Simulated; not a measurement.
# Tm2, PBE: a self-consistent calculation at fixed positions

Program: an electronic-structure code (development build), plane waves with its own PAW datasets. The cell is a known structure type with other elements put in, then strained and with its atoms displaced. It was generated, and needn't be a real material.

## Input

Lengths are in Å, energies in eV and positions fractional. Keys for the starting density, mixing and convergence are left out.

```yaml
crystal:
  lattice:
    - [1.693494, 3.015282, 0.009698]
    - [-1.728515, 3.035501, 0.029]
    - [-0.030539, 0.03535, 5.431521]
  atoms:
    - { symbol: Tm, position: [0.314581, 0.247919, 0.267399] }
    - { symbol: Tm, position: [0.76182, 0.597091, 0.765892] }
kpoints:
  mp_grid: { grid: [6, 6, 4], shift: [0.5, 0.0, 0.5] }
magnetization:
  spin_polarized: false
scf:
  occupations: { method: fermi_dirac }
  lower_state_search: "off"
hamiltonian:
  pseudopotentials: { kind: paw }
  xc: pbe
basis:
  ecutwfc: 420
```

## Result

- Free energy: -25822.6397 eV per cell, -12911.3199 eV per atom (its zero depends on the PAW datasets)
- Energy extrapolated to zero smearing: -25822.3027 eV per cell
- Valence electrons: 46
- k-points at the start of the run: 72
- Spin: not polarised

Electrons near each atom are the smooth valence density's integral over a sphere (radii in Å: Tm 1.40). The spheres may overlap, only waves up to 11 Å⁻¹ are summed, and the values aren't ionic charges.

| Atom | Electrons |
|---|---|
| Tm 1 | 20.96 |
| Tm 2 | 20.96 |

Long-wave Fourier components of the smooth valence density, as its integral over the cell times exp(-iG·r), in electrons:

| h k l | d, Å | Re | Im |
|---|---|---|---|
| 0 0 1 | 5.431 | -0.19 | 0.02 |
| 1 1 0 | 3.025 | -24.6 | -6.19 |
| 0 1 0 | 2.993 | -12.7 | -6.70 |
| 1 0 0 | 2.964 | -4.98 | 1.22 |
| 0 0 2 | 2.716 | -29.0 | 6.15 |
| 1 1 1 | 2.657 | 17.4 | 2.50 |
| 0 1 1 | 2.639 | -24.0 | -9.65 |
| 1 1 -1 | 2.628 | -16.2 | -5.94 |
| 1 0 -1 | 2.605 | 28.3 | -3.85 |
| 0 1 -1 | 2.604 | 21.4 | 14.4 |
| 1 0 1 | 2.598 | -26.7 | 9.60 |
| 1 1 2 | 2.034 | 19.0 | 0.72 |
| 0 1 2 | 2.027 | 10.6 | 3.02 |
| 1 1 -2 | 2.008 | 17.1 | 8.38 |

This state isn't known to be the ground state.
